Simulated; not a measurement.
# Mn2S4Cs4, a composed functional: a self-consistent calculation at fixed positions

Program: an electronic-structure code (development build), plane waves with its own PAW datasets. The cell is a known structure type with other elements put in, at an estimated volume. It was generated, and needn't be a real material.

## Input

Lengths are in Å, energies in eV and positions fractional. Keys for the starting density, mixing and convergence are left out.

```yaml
crystal:
  lattice:
    - [0.0, 0.0, 6.55765]
    - [7.445542, 0.0, 0.0]
    - [3.722771, 7.026124, -3.278825]
  atoms:
    - { symbol: Mn, position: [0.25, 0.0, 0.0] }
    - { symbol: Mn, position: [0.75, 0.0, 0.0] }
    - { symbol: S, position: [0.90209, 0.27841, 0.80418] }
    - { symbol: S, position: [0.09791, 0.72159, 0.19582] }
    - { symbol: S, position: [0.59791, 0.08259, 0.19582] }
    - { symbol: S, position: [0.40209, 0.91741, 0.80418] }
    - { symbol: Cs, position: [0.14886, 0.19093, 0.29772] }
    - { symbol: Cs, position: [0.85114, 0.80907, 0.70228] }
    - { symbol: Cs, position: [0.35114, 0.48865, 0.70228] }
    - { symbol: Cs, position: [0.64886, 0.51135, 0.29772] }
kpoints:
  mp_grid: { grid: [2, 2, 2], shift: [0, 0, 0] }
magnetization:
  spin_polarized: false
scf:
  occupations: { method: fermi_dirac }
hamiltonian:
  pseudopotentials: { kind: paw }
  xc:
    exchange: pbe
    correlation: pbe
    exx: { coeff: 0.483, omega: 0.166 }
basis:
  ecutwfc: 420
```

## Result

The hybrid ran on the mesh above. Its free energy and density were then corrected to a 3×3×3 mesh, by adding the change that a PBE run showed between the two meshes.

- Free energy: -34131.3293 eV per cell, -3413.1329 eV per atom (its zero depends on the PAW datasets)
- Valence electrons: 90
- k-points at the start of the run: 5
- Spin: not polarised

Electrons near each atom are the smooth valence density's integral over a sphere (radii in Å: Mn 1.40, S 1.32, Cs 1.40). The spheres may overlap, only waves up to 11 Å⁻¹ are summed, and the values aren't ionic charges.

| Atom | Electrons |
|---|---|
| Mn 1 | 14.01 |
| Mn 2 | 14.01 |
| S 3 | 5.31 |
| S 4 | 5.31 |
| S 5 | 5.31 |
| S 6 | 5.31 |
| Cs 7 | 6.70 |
| Cs 8 | 6.70 |
| Cs 9 | 6.70 |
| Cs 10 | 6.70 |

Long-wave Fourier components of the smooth valence density, as its integral over the cell times exp(-iG·r), in electrons:

| h k l | d, Å | Re | Im |
|---|---|---|---|
| 0 0 1 | 7.026 | 26.5 | 0.00 |
| 0 1 0 | 6.579 | 25.9 | 0.00 |
| 0 1 1 | 6.579 | 25.9 | 0.00 |
| 1 1 1 | 4.031 | -1.48 | 0.00 |
| 1 1 -1 | 4.031 | 1.48 | 0.00 |
| 1 -1 0 | 4.031 | 1.48 | 0.00 |
| 1 -1 -2 | 4.031 | -1.48 | 0.00 |
| 0 1 2 | 3.965 | 31.0 | 0.00 |
| 0 1 -1 | 3.965 | 31.0 | 0.00 |
| 0 2 1 | 3.723 | 6.18 | 0.00 |
| 0 0 2 | 3.513 | -1.35 | 0.00 |
| 0 2 0 | 3.289 | 20.6 | 0.00 |
| 0 2 2 | 3.289 | 20.6 | 0.00 |
| 2 0 -1 | 3.279 | 4.82 | 0.00 |

This state isn't known to be the ground state.
